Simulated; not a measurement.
# Cl4GaOs, a composed functional: a self-consistent calculation at fixed positions

Program: an electronic-structure code (development build), plane waves with its own PAW datasets. The cell is a known structure type with other elements put in, at an estimated volume. It was generated, and needn't be a real material.

## Input

Lengths are in Å, energies in eV and positions fractional. Keys for the starting density, mixing and convergence are left out.

```yaml
crystal:
  lattice:
    - [0.0, 5.318417, 0.0]
    - [5.318417, 0.0, 0.0]
    - [2.659209, 2.659209, -4.993454]
  atoms:
    - { symbol: Cl, position: [0.63705, 0.62495, 0.24778] }
    - { symbol: Cl, position: [0.37505, 0.88483, 0.75222] }
    - { symbol: Cl, position: [0.11517, 0.12727, 0.24778] }
    - { symbol: Cl, position: [0.87273, 0.36295, 0.75222] }
    - { symbol: Ga, position: [0.75, 0.25, 0.5] }
    - { symbol: Os, position: [0.5, 0.5, 0.0] }
kpoints:
  mp_grid: { grid: [4, 4, 4], shift: [0.0, 0.0, 0.0] }
magnetization:
  spin_polarized: false
scf:
  occupations: { method: gaussian, width: 0.0283 }
  lower_state_search: "off"
hamiltonian:
  pseudopotentials: { kind: paw }
  xc: { exchange: b88, correlation: lyp }
basis:
  ecutwfc: 420
```

## Result

- Free energy: -19539.8358 eV per cell, -3256.6393 eV per atom (its zero depends on the PAW datasets)
- Energy extrapolated to zero smearing: -19539.8334 eV per cell
- Valence electrons: 57
- k-points at the start of the run: 14
- Spin: not polarised

Electrons near each atom are the smooth valence density's integral over a sphere (radii in Å: Cl 1.28, Ga 1.40, Os 1.40). The spheres may overlap, only waves up to 11 Å⁻¹ are summed, and the values aren't ionic charges.

| Atom | Electrons |
|---|---|
| Cl 1 | 6.35 |
| Cl 2 | 6.35 |
| Cl 3 | 6.35 |
| Cl 4 | 6.35 |
| Ga 5 | 12.39 |
| Os 6 | 15.01 |

Long-wave Fourier components of the smooth valence density, as its integral over the cell times exp(-iG·r), in electrons:

| h k l | d, Å | Re | Im |
|---|---|---|---|
| 0 0 1 | 4.994 | 2.09 | 0.00 |
| 0 1 0 | 4.694 | -12.0 | -11.3 |
| 0 1 1 | 4.694 | -12.0 | 11.3 |
| 1 0 0 | 4.694 | -12.0 | 11.3 |
| 1 0 1 | 4.694 | -12.0 | -11.3 |
| 1 -1 0 | 3.761 | 1.03 | 0.00 |
| 1 1 1 | 3.761 | 1.03 | 0.00 |
| 1 1 2 | 3.004 | 18.2 | 13.9 |
| 1 -1 1 | 3.004 | 18.2 | -13.9 |
| 1 -1 -1 | 3.004 | 18.2 | 13.9 |
| 1 1 0 | 3.004 | 18.2 | -13.9 |
| 0 1 2 | 2.822 | -8.74 | -8.27 |
| 1 0 2 | 2.822 | -8.74 | 8.27 |
| 0 1 -1 | 2.822 | -8.74 | 8.27 |

This state isn't known to be the ground state.
